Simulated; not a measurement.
# HoCo, r2SCAN: a self-consistent calculation at fixed positions

Program: an electronic-structure code (development build), plane waves with its own PAW datasets. The cell is a known structure type with other elements put in, then strained and with its atoms displaced. It was generated, and needn't be a real material.

## Input

Lengths are in Å, energies in eV and positions fractional. Keys for the starting density, mixing and convergence are left out.

```yaml
crystal:
  lattice:
    - [3.489216, 0.003639, -0.037756]
    - [0.003639, 3.481148, -0.010753]
    - [-0.037756, -0.010753, 3.442425]
  atoms:
    - { symbol: Ho, position: [0.012691, 0.009523, 0.011455] }
    - { symbol: Co, position: [0.498308, 0.483426, 0.49652] }
kpoints:
  mp_grid: { grid: [5, 5, 5], shift: [0.5, 0.0, 0.0] }
magnetization:
  spin_polarized: false
scf:
  occupations: { method: fermi_dirac }
  lower_state_search: standard
hamiltonian:
  pseudopotentials: { kind: paw }
  xc: r2scan
basis:
  ecutwfc: 500
```

## Result

- Free energy: -16458.9054 eV per cell, -8229.4527 eV per atom (its zero depends on the PAW datasets)
- Energy extrapolated to zero smearing: -16458.7057 eV per cell
- Valence electrons: 38
- k-points at the start of the run: 63
- Spin: not polarised

Electrons near each atom are the smooth valence density's integral over a sphere (radii in Å: Ho 1.40, Co 1.39). The spheres may overlap, only waves up to 11 Å⁻¹ are summed, and the values aren't ionic charges.

| Atom | Electrons |
|---|---|
| Ho 1 | 18.89 |
| Co 2 | 16.35 |

Long-wave Fourier components of the smooth valence density, as its integral over the cell times exp(-iG·r), in electrons:

| h k l | d, Å | Re | Im |
|---|---|---|---|
| 1 0 0 | 3.489 | 1.23 | -1.34 |
| 0 1 0 | 3.481 | 1.33 | -2.31 |
| 0 0 1 | 3.442 | 1.22 | -1.36 |
| 1 0 -1 | 2.477 | 22.9 | -0.22 |
| 1 1 0 | 2.467 | 22.6 | -0.32 |
| 1 -1 0 | 2.462 | 22.7 | -1.28 |
| 0 1 -1 | 2.455 | 22.7 | 1.06 |
| 0 1 1 | 2.440 | 22.4 | -0.10 |
| 1 0 1 | 2.424 | 22.4 | -1.36 |
| 1 1 -1 | 2.024 | -0.06 | -1.54 |
| 1 -1 -1 | 2.013 | -0.05 | 1.60 |
| 1 -1 1 | 1.992 | -0.15 | -0.18 |
| 1 1 1 | 1.986 | -0.26 | -3.25 |
| 2 0 0 | 1.744 | 16.1 | -1.05 |

This state isn't known to be the ground state.
